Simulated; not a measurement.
# F6CaPb, revPBE0: a self-consistent calculation at fixed positions

Program: an electronic-structure code (development build), plane waves with its own PAW datasets. The cell is strained, with displaced atoms. It was generated, and needn't be a real material.

## Input

Lengths are in Å, energies in eV and positions fractional. Keys for the starting density, mixing and convergence are left out.

```yaml
crystal:
  lattice:
    - [-0.023185, 4.170926, 4.205089]
    - [4.273907, -0.092018, 4.273922]
    - [4.237697, 4.203549, -0.055808]
  atoms:
    - { symbol: F, position: [0.739563, 0.245373, 0.257008] }
    - { symbol: F, position: [0.247978, 0.728499, 0.264374] }
    - { symbol: F, position: [0.223073, 0.746498, 0.758316] }
    - { symbol: F, position: [0.766711, 0.240459, 0.750325] }
    - { symbol: F, position: [0.244323, 0.244171, 0.753197] }
    - { symbol: F, position: [0.755869, 0.7473, 0.262317] }
    - { symbol: Ca, position: [0.497032, 0.503148, 0.497788] }
    - { symbol: Pb, position: [0.995676, 0.010638, 0.994266] }
kpoints:
  mp_grid: { grid: [2, 2, 2], shift: [0, 0, 0] }
magnetization:
  spin_polarized: false
scf:
  occupations: { method: gaussian, width: 0.0936 }
hamiltonian:
  pseudopotentials: { kind: paw }
  xc: revpbe0
basis:
  ecutwfc: 420
```

## Result

The hybrid ran on the mesh above. Its free energy and density were then corrected to a 4×4×4 mesh, by adding the change that a revPBE run showed between the two meshes.

- Free energy: -18596.0871 eV per cell, -2324.5109 eV per atom (its zero depends on the PAW datasets)
- Valence electrons: 66
- k-points at the start of the run: 8
- Spin: not polarised

Electrons near each atom are the smooth valence density's integral over a sphere (radii in Å: F 0.96, Ca 1.40, Pb 1.40). The spheres may overlap, only waves up to 11 Å⁻¹ are summed, and the values aren't ionic charges.

| Atom | Electrons |
|---|---|
| F 1 | 6.75 |
| F 2 | 6.74 |
| F 3 | 6.74 |
| F 4 | 6.77 |
| F 5 | 6.75 |
| F 6 | 6.74 |
| Ca 7 | 8.83 |
| Pb 8 | 11.98 |

Long-wave Fourier components of the smooth valence density, as its integral over the cell times exp(-iG·r), in electrons:

| h k l | d, Å | Re | Im |
|---|---|---|---|
| 0 1 0 | 4.990 | 2.42 | -0.51 |
| 0 0 1 | 4.934 | 1.83 | 0.25 |
| 1 0 0 | 4.883 | 4.65 | 0.17 |
| 1 1 1 | 4.848 | 3.81 | -0.20 |
| 0 1 1 | 4.267 | 29.1 | 0.33 |
| 1 1 0 | 4.266 | 29.0 | 1.75 |
| 1 0 1 | 4.232 | 29.0 | 2.25 |
| 0 1 -1 | 3.049 | 2.09 | -2.60 |
| 1 -1 0 | 3.026 | 2.08 | 1.19 |
| 1 2 1 | 3.021 | 1.96 | -0.83 |
| 1 0 -1 | 3.013 | 2.06 | -2.41 |
| 1 1 2 | 2.984 | 1.82 | -0.46 |
| 2 1 1 | 2.961 | 1.72 | 3.34 |
| 1 2 0 | 2.597 | -0.99 | -0.88 |

This state isn't known to be the ground state.
